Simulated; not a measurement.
# Al2H8Na2, BLYP: a self-consistent calculation at fixed positions

Program: an electronic-structure code (development build), plane waves with its own PAW datasets. The cell is a slab in vacuum. It was generated, and needn't be a real material.

## Input

Lengths are in Å, energies in eV and positions fractional. Keys for the starting density, mixing and convergence are left out.

```yaml
crystal:
  lattice:
    - [5.0766, 0.0, 0.0]
    - [2.657087, -6.369818, 0.0]
    - [0.0, 0.0, 20.43540705]
  atoms:
    - { symbol: Al, position: [0.429899, 0.117148, 0.46461934] }
    - { symbol: Al, position: [0.743974, 0.538414, 0.52862006] }
    - { symbol: H, position: [0.262867, 0.02955, 0.41594474] }
    - { symbol: H, position: [0.963146, 0.442287, 0.44927254] }
    - { symbol: H, position: [0.798425, 0.909981, 0.48056856] }
    - { symbol: H, position: [0.711047, 0.320787, 0.56694109] }
    - { symbol: H, position: [0.95315, 0.619628, 0.57910189] }
    - { symbol: H, position: [0.25924, 0.145454, 0.54072338] }
    - { symbol: H, position: [0.426679, 0.723516, 0.50923575] }
    - { symbol: H, position: [0.521719, 0.344437, 0.42575032] }
    - { symbol: Na, position: [0.033062, 0.944731, 0.58405526] }
    - { symbol: Na, position: [0.15406, 0.674476, 0.42716437] }
kpoints:
  mp_grid: { grid: [4, 3, 1], shift: [0.5, 0.5, 0.0] }
magnetization:
  spin_polarized: false
scf:
  occupations: { method: gaussian, width: 0.2753 }
  lower_state_search: "off"
hamiltonian:
  pseudopotentials: { kind: paw }
  xc: blyp
efield:
  axis: 3
  dipole_correction: true
  amplitude: 0.034
basis:
  ecutwfc: 420
```

## Result

- Free energy: -4188.1650 eV per cell, -349.0138 eV per atom (its zero depends on the PAW datasets)
- Energy extrapolated to zero smearing: -4188.1650 eV per cell
- Valence electrons: 32
- k-points at the start of the run: 6
- Spin: not polarised

Electrons near each atom are the smooth valence density's integral over a sphere (radii in Å: Al 1.40, H 0.66, Na 1.40). The spheres may overlap, only waves up to 11 Å⁻¹ are summed, and the values aren't ionic charges.

| Atom | Electrons |
|---|---|
| Al 1 | 2.07 |
| Al 2 | 2.09 |
| H 3 | 0.71 |
| H 4 | 0.63 |
| H 5 | 0.66 |
| H 6 | 0.66 |
| H 7 | 0.67 |
| H 8 | 0.67 |
| H 9 | 0.70 |
| H 10 | 0.62 |
| Na 11 | 8.14 |
| Na 12 | 8.21 |

Long-wave Fourier components of the smooth valence density, as the integral over the cell of the density times exp(-iG·r), in electrons:

| h k l | d, Å | Re | Im |
|---|---|---|---|
| 0 0 1 | 20.435 | -28.9 | 0.19 |
| 0 0 2 | 10.218 | 20.3 | -0.11 |
| 0 0 3 | 6.812 | -8.87 | -0.39 |
| 0 1 0 | 6.370 | 2.95 | 8.02 |
| 0 1 1 | 6.081 | -1.37 | -2.93 |
| 0 1 -1 | 6.081 | -3.46 | -11.3 |
| 0 1 2 | 5.405 | -1.02 | -2.60 |
| 0 1 -2 | 5.405 | 3.01 | 12.0 |
| 0 0 4 | 5.109 | -2.44 | 1.23 |
| 1 1 0 | 4.746 | 8.58 | 5.87 |
| 1 0 0 | 4.685 | 10.4 | -6.82 |
| 0 1 3 | 4.653 | 3.58 | 7.14 |
| 0 1 -3 | 4.653 | -2.00 | -9.84 |
| 1 1 1 | 4.623 | -4.79 | -2.82 |

This state isn't known to be the ground state.
